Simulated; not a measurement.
# YbZn2Mg2, r2SCAN: a self-consistent calculation at fixed positions

Program: an electronic-structure code (development build), plane waves with its own PAW datasets. The cell is a known structure type with other elements put in, then strained and with its atoms displaced. It was generated, and needn't be a real material.

## Input

Lengths are in Å, energies in eV and positions fractional. Keys for the starting density, mixing and convergence are left out.

```yaml
crystal:
  lattice:
    - [2.137132, 3.736061, 0.056855]
    - [-2.033918, 3.67647, -0.013967]
    - [0.114574, 0.040058, 6.821744]
  atoms:
    - { symbol: Yb, position: [0.998703, 0.026544, 0.025562] }
    - { symbol: Zn, position: [0.629544, 0.720916, 0.266702] }
    - { symbol: Zn, position: [0.373274, 0.40113, 0.739478] }
    - { symbol: Mg, position: [0.683222, 0.633587, 0.667162] }
    - { symbol: Mg, position: [0.386778, 0.350436, 0.358985] }
kpoints:
  mp_grid: { grid: [5, 5, 3], shift: [0.0, 0.5, 0.5] }
magnetization:
  spin_polarized: false
scf:
  occupations: { method: fermi_dirac }
  lower_state_search: standard
hamiltonian:
  pseudopotentials: { kind: paw }
  xc: r2scan
basis:
  ecutwfc: 500
```

## Result

- Free energy: -24308.2577 eV per cell, -4861.6515 eV per atom (its zero depends on the PAW datasets)
- Energy extrapolated to zero smearing: -24308.1782 eV per cell
- Valence electrons: 68
- k-points at the start of the run: 38
- Spin: not polarised

Electrons near each atom are the smooth valence density's integral over a sphere (radii in Å: Yb 1.40, Zn 1.40, Mg 1.40). The spheres may overlap, only waves up to 11 Å⁻¹ are summed, and the values aren't ionic charges.

| Atom | Electrons |
|---|---|
| Yb 1 | 22.00 |
| Zn 2 | 11.46 |
| Zn 3 | 11.48 |
| Mg 4 | 9.27 |
| Mg 5 | 9.19 |

Long-wave Fourier components of the smooth valence density, as its integral over the cell times exp(-iG·r), in electrons:

| h k l | d, Å | Re | Im |
|---|---|---|---|
| 0 0 1 | 6.819 | 9.40 | -2.63 |
| 1 1 0 | 3.705 | 10.3 | -0.55 |
| 1 0 0 | 3.677 | -3.80 | 2.28 |
| 0 1 0 | 3.590 | -1.06 | 0.25 |
| 0 0 2 | 3.409 | -6.37 | -4.02 |
| 1 0 1 | 3.285 | 26.2 | -1.55 |
| 1 1 1 | 3.271 | 14.3 | -2.09 |
| 1 1 -1 | 3.241 | 23.7 | -5.52 |
| 0 1 -1 | 3.208 | 18.4 | 6.82 |
| 1 0 -1 | 3.190 | 19.6 | 0.73 |
| 0 1 1 | 3.146 | 25.9 | -11.3 |
| 1 0 2 | 2.545 | 34.2 | -9.68 |
| 1 1 2 | 2.522 | 8.48 | -5.82 |
| 0 1 -2 | 2.502 | 17.6 | -2.54 |

This state isn't known to be the ground state.
